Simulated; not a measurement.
# Yb4V4Mg2, PBE: a self-consistent calculation at fixed positions

Program: an electronic-structure code (development build), plane waves with its own PAW datasets. The cell is a known structure type with other elements put in, at an estimated volume. It was generated, and needn't be a real material.

## Input

Lengths are in Å, energies in eV and positions fractional. Keys for the starting density, mixing and convergence are left out.

```yaml
crystal:
  lattice:
    - [7.07347417, 0.0, 0.0]
    - [0.0, 7.07347417, 0.0]
    - [0.0, 0.0, 3.87051214]
  atoms:
    - { symbol: Yb, position: [0.17314, 0.67314, 0.5] }
    - { symbol: Yb, position: [0.32686, 0.17314, 0.5] }
    - { symbol: Yb, position: [0.82686, 0.32686, 0.5] }
    - { symbol: Yb, position: [0.67314, 0.82686, 0.5] }
    - { symbol: V, position: [0.37478, 0.87478, 0.0] }
    - { symbol: V, position: [0.12522, 0.37478, 0.0] }
    - { symbol: V, position: [0.62522, 0.12522, 0.0] }
    - { symbol: V, position: [0.87478, 0.62522, 0.0] }
    - { symbol: Mg, position: [0.0, 0.0, 0.0] }
    - { symbol: Mg, position: [0.5, 0.5, 0.0] }
kpoints:
  mp_grid: { grid: [3, 3, 5], shift: [0.5, 0.5, 0.5] }
magnetization:
  spin_polarized: true
scf:
  occupations: { method: fermi_dirac }
hamiltonian:
  pseudopotentials: { kind: paw }
  xc: pbe
basis:
  ecutwfc: 420
```

## Result

- Free energy: -70671.5138 eV per cell, -7067.1514 eV per atom (its zero depends on the PAW datasets)
- Energy extrapolated to zero smearing: -70671.2046 eV per cell
- Valence electrons: 168
- k-points at the start of the run: 23 (the crystal's symmetry wasn't imposed)
- Spin: collinear
- Total spin moment of the cell: about 0.0 μB

Electrons near each atom are the smooth valence density's integral over a sphere (radii in Å: Yb 1.40, V 1.40, Mg 1.40). The spheres may overlap, only waves up to 11 Å⁻¹ are summed, and the values aren't ionic charges. The spin moments are the program's own, from other spheres that don't overlap.

| Atom | Electrons | Spin moment, μB |
|---|---|---|
| Yb 1 | 22.29 | 0.03 |
| Yb 2 | 22.29 | 0.03 |
| Yb 3 | 22.29 | -0.03 |
| Yb 4 | 22.29 | -0.03 |
| V 5 | 12.26 | -1.36 |
| V 6 | 12.26 | -1.36 |
| V 7 | 12.26 | 1.36 |
| V 8 | 12.26 | 1.36 |
| Mg 9 | 9.19 | 0.00 |
| Mg 10 | 9.19 | 0.00 |

Long-wave Fourier components of the smooth valence density, as its integral over the cell times exp(-iG·r), in electrons:

| h k l | d, Å | Re | Im |
|---|---|---|---|
| 1 1 0 | 5.002 | -22.3 | 0.00 |
| 1 -1 0 | 5.002 | -22.3 | 0.00 |
| 0 0 1 | 3.870 | -19.7 | 0.00 |
| 0 2 0 | 3.537 | -25.5 | 0.00 |
| 2 0 0 | 3.537 | -25.5 | 0.00 |
| 1 2 0 | 3.163 | -24.9 | 0.00 |
| 1 -2 0 | 3.163 | 24.9 | 0.00 |
| 2 1 0 | 3.163 | 24.9 | 0.00 |
| 2 -1 0 | 3.163 | -24.9 | 0.00 |
| 1 1 1 | 3.061 | 11.8 | 0.00 |
| 1 1 -1 | 3.061 | 11.8 | 0.00 |
| 1 -1 1 | 3.061 | 11.8 | 0.00 |
| 1 -1 -1 | 3.061 | 11.8 | 0.00 |
| 0 2 1 | 2.611 | 47.4 | 0.00 |

This state isn't known to be the ground state.
